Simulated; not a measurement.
# Ba3V2O8, a composed functional +U: a self-consistent calculation at fixed positions

Program: an electronic-structure code (development build), plane waves with its own PAW datasets. The cell is strained, with displaced atoms. It was generated, and needn't be a real material.

## Input

Lengths are in Å, energies in eV and positions fractional. Keys for the starting density, mixing and convergence are left out.

```yaml
crystal:
  lattice:
    - [2.96313106, 1.74202703, 7.24523705]
    - [-2.91839695, 1.69089893, 7.23903929]
    - [-0.02191118, -3.38603487, 7.23111049]
  atoms:
    - { symbol: Ba, position: [0.00198919, 0.99277245, 0.99382016] }
    - { symbol: Ba, position: [0.79830186, 0.78356285, 0.79450068] }
    - { symbol: Ba, position: [0.20741476, 0.21927844, 0.19110255] }
    - { symbol: V, position: [0.598151, 0.6011522, 0.57360283] }
    - { symbol: V, position: [0.38906185, 0.41981425, 0.41152846] }
    - { symbol: O, position: [0.67895678, 0.6740255, 0.66629674] }
    - { symbol: O, position: [0.3417767, 0.32536824, 0.33419516] }
    - { symbol: O, position: [0.74749886, 0.24193642, 0.7194166] }
    - { symbol: O, position: [0.72705992, 0.73219828, 0.24384556] }
    - { symbol: O, position: [0.26558213, 0.74452255, 0.69092361] }
    - { symbol: O, position: [0.27051653, 0.73908338, 0.27726562] }
    - { symbol: O, position: [0.73714681, 0.26789601, 0.27601267] }
    - { symbol: O, position: [0.27395645, 0.28136424, 0.74221192] }
kpoints:
  mp_grid: { grid: [4, 4, 4], shift: [0.5, 0.0, 0.0] }
magnetization:
  spin_polarized: false
scf:
  occupations: { method: cold, width: 0.0193 }
  lower_state_search: "off"
hamiltonian:
  pseudopotentials: { kind: paw }
  xc:
    exchange: { pbe: { weight: 1.0, kappa: 0.701, mu: 0.1257 } }
    correlation: pbesol
  hubbard:
    projectors: all-electron-ortho-atomic
    sites: [{ species: V, l: d, u_eff: 4.22 }]
basis:
  ecutwfc: 420
```

## Result

- Free energy: -27856.7772 eV per cell, -2142.8290 eV per atom (its zero depends on the PAW datasets)
- Energy extrapolated to zero smearing: -27856.7772 eV per cell
- Valence electrons: 104
- k-points at the start of the run: 32
- Spin: not polarised

Electrons near each atom are the smooth valence density's integral over a sphere (radii in Å: Ba 1.40, V 1.40, O 0.95). The spheres may overlap, only waves up to 11 Å⁻¹ are summed, and the values aren't ionic charges.

| Atom | Electrons |
|---|---|
| Ba 1 | 7.33 |
| Ba 2 | 7.33 |
| Ba 3 | 7.31 |
| V 4 | 14.86 |
| V 5 | 16.07 |
| O 6 | 5.61 |
| O 7 | 5.79 |
| O 8 | 5.65 |
| O 9 | 5.76 |
| O 10 | 5.73 |
| O 11 | 5.84 |
| O 12 | 5.67 |
| O 13 | 5.76 |

Eigenvalues of the Hubbard occupation matrices (for one spin):

- V 4 3d: 0.29 0.29 0.35 0.36 0.37
- V 5 3d: 0.30 0.30 0.36 0.37 0.38

Long-wave Fourier components of the smooth valence density, as its integral over the cell times exp(-iG·r), in electrons:

| h k l | d, Å | Re | Im |
|---|---|---|---|
| 1 1 1 | 7.238 | 2.77 | -0.63 |
| 1 0 0 | 5.001 | -15.5 | -0.33 |
| 0 0 1 | 4.962 | -18.5 | -0.71 |
| 0 1 0 | 4.926 | -16.4 | 1.40 |
| 0 1 1 | 4.634 | 10.7 | 0.07 |
| 1 1 0 | 4.625 | 7.77 | 0.69 |
| 1 0 1 | 4.584 | 9.66 | 2.89 |
| 2 1 1 | 3.737 | -17.7 | 0.97 |
| 1 1 2 | 3.710 | -15.7 | -0.93 |
| 1 2 1 | 3.701 | -15.7 | 2.44 |
| 2 2 2 | 3.619 | -28.2 | -2.48 |
| 2 2 1 | 3.314 | 23.5 | 0.66 |
| 1 2 2 | 3.309 | 20.0 | 1.79 |
| 2 1 2 | 3.294 | 19.9 | 2.26 |

This state isn't known to be the ground state.
